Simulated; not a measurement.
# Pd4La4Sn4, PBE: a self-consistent calculation at fixed positions

Program: an electronic-structure code (development build), plane waves with its own PAW datasets. The cell is a known structure type with other elements put in, then strained and with its atoms displaced. It was generated, and needn't be a real material.

## Input

Lengths are in Å, energies in eV and positions fractional. Keys for the starting density, mixing and convergence are left out.

```yaml
crystal:
  lattice:
    - [7.515088, 0.005181, 0.036506]
    - [0.003194, 4.520192, -0.049283]
    - [0.038874, -0.085122, 8.169249]
  atoms:
    - { symbol: Pd, position: [0.708125, 0.247898, 0.623381] }
    - { symbol: Pd, position: [0.810094, 0.769248, 0.068605] }
    - { symbol: Pd, position: [0.212246, 0.251541, 0.889514] }
    - { symbol: Pd, position: [0.30596, 0.792729, 0.385873] }
    - { symbol: La, position: [0.482864, 0.259243, 0.190215] }
    - { symbol: La, position: [0.027147, 0.742979, 0.688561] }
    - { symbol: La, position: [0.991245, 0.254177, 0.294662] }
    - { symbol: La, position: [0.492521, 0.711696, 0.810191] }
    - { symbol: Sn, position: [0.826751, 0.272145, 0.920663] }
    - { symbol: Sn, position: [0.67448, 0.743186, 0.388172] }
    - { symbol: Sn, position: [0.332598, 0.284744, 0.572152] }
    - { symbol: Sn, position: [0.169229, 0.732243, 0.07887] }
kpoints:
  mp_grid: { grid: [3, 4, 3], shift: [0.0, 0.5, 0.0] }
magnetization:
  spin_polarized: false
scf:
  occupations: { method: fermi_dirac }
  lower_state_search: "off"
hamiltonian:
  pseudopotentials: { kind: paw }
  xc: pbe
basis:
  ecutwfc: 420
```

## Result

- Free energy: -76998.0899 eV per cell, -6416.5075 eV per atom (its zero depends on the PAW datasets)
- Energy extrapolated to zero smearing: -76997.9522 eV per cell
- Valence electrons: 172
- k-points at the start of the run: 18
- Spin: not polarised

Electrons near each atom are the smooth valence density's integral over a sphere (radii in Å: Pd 1.40, La 1.40, Sn 1.40). The spheres may overlap, only waves up to 11 Å⁻¹ are summed, and the values aren't ionic charges.

| Atom | Electrons |
|---|---|
| Pd 1 | 17.31 |
| Pd 2 | 17.50 |
| Pd 3 | 17.42 |
| Pd 4 | 17.42 |
| La 5 | 8.30 |
| La 6 | 8.24 |
| La 7 | 8.26 |
| La 8 | 8.28 |
| Sn 9 | 12.54 |
| Sn 10 | 12.38 |
| Sn 11 | 12.48 |
| Sn 12 | 12.50 |

Long-wave Fourier components of the smooth valence density, as its integral over the cell times exp(-iG·r), in electrons:

| h k l | d, Å | Re | Im |
|---|---|---|---|
| 0 0 1 | 8.168 | 5.54 | 1.49 |
| 1 0 0 | 7.515 | -0.15 | -2.29 |
| 1 0 1 | 5.557 | 21.4 | 4.10 |
| 1 0 -1 | 5.504 | 25.2 | 2.00 |
| 0 1 0 | 4.519 | -2.21 | -0.54 |
| 0 0 2 | 4.084 | 14.5 | 4.12 |
| 0 1 -1 | 3.991 | -33.6 | 7.33 |
| 0 1 1 | 3.919 | 29.7 | -2.71 |
| 1 1 0 | 3.876 | 1.40 | 1.18 |
| 1 -1 0 | 3.870 | -0.02 | -1.61 |
| 2 0 0 | 3.757 | -43.7 | 5.73 |
| 1 0 2 | 3.603 | 21.3 | -1.75 |
| 1 0 -2 | 3.574 | -13.6 | 4.86 |
| 1 -1 1 | 3.529 | 11.8 | 0.90 |

This state isn't known to be the ground state.
